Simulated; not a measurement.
# O2AgCu, r2SCAN0: a self-consistent calculation at fixed positions

Program: an electronic-structure code (development build), plane waves with its own PAW datasets. The cell is a known structure type with other elements put in, at an estimated volume. It was generated, and needn't be a real material.

## Input

Lengths are in Å, energies in eV and positions fractional. Keys for the starting density, mixing and convergence are left out.

```yaml
crystal:
  lattice:
    - [1.461052, 2.530615, 0.0]
    - [-1.461052, 2.530615, 0.0]
    - [0.0, -1.687073, 6.033984]
  atoms:
    - { symbol: O, position: [0.125, 0.125, 0.375] }
    - { symbol: O, position: [0.875, 0.875, 0.625] }
    - { symbol: Ag, position: [0.0, 0.0, 0.0] }
    - { symbol: Cu, position: [0.5, 0.5, 0.5], spin: 1.0 }
kpoints:
  mp_grid: { grid: [7, 7, 3], shift: [0, 0, 0] }
magnetization:
  spin_polarized: true
scf:
  occupations: { method: fermi_dirac }
hamiltonian:
  pseudopotentials: { kind: paw }
  xc: r2scan0
basis:
  ecutwfc: 500
```

## Result

- Free energy: -15364.0023 eV per cell, -3841.0006 eV per atom (its zero depends on the PAW datasets)
- Energy extrapolated to zero smearing: -15364.0023 eV per cell
- Valence electrons: 50
- k-points at the start of the run: 44
- Spin: collinear
- Total spin moment of the cell: about 2.0 μB

Electrons near each atom are the smooth valence density's integral over a sphere (radii in Å: O 0.95, Ag 1.40, Cu 1.40). The spheres may overlap, only waves up to 11 Å⁻¹ are summed, and the values aren't ionic charges. The spin moments are the program's own, from other spheres that don't overlap.

| Atom | Electrons | Spin moment, μB |
|---|---|---|
| O 1 | 5.81 | 0.41 |
| O 2 | 5.81 | 0.41 |
| Ag 3 | 17.97 | 0.01 |
| Cu 4 | 20.56 | 1.18 |

Long-wave Fourier components of the smooth valence density, as the integral over the cell of the density times exp(-iG·r), in electrons:

| h k l | d, Å | Re | Im |
|---|---|---|---|
| 0 0 1 | 6.034 | -8.49 | 0.00 |
| 0 0 2 | 3.017 | 27.0 | 0.00 |
| 0 1 0 | 2.506 | 3.35 | 0.00 |
| 1 1 -1 | 2.506 | 3.35 | 0.00 |
| 1 0 0 | 2.506 | 3.35 | 0.00 |
| 0 1 -1 | 2.437 | 23.5 | 0.00 |
| 1 0 -1 | 2.437 | 23.5 | 0.00 |
| 1 1 0 | 2.437 | 23.5 | 0.00 |
| 0 1 1 | 2.209 | 14.8 | 0.00 |
| 1 1 -2 | 2.209 | 14.8 | 0.00 |
| 1 0 1 | 2.209 | 14.8 | 0.00 |
| 0 1 -2 | 2.074 | -7.27 | 0.00 |
| 1 0 -2 | 2.074 | -7.27 | 0.00 |
| 1 1 1 | 2.074 | -7.27 | 0.00 |

This state isn't known to be the ground state.
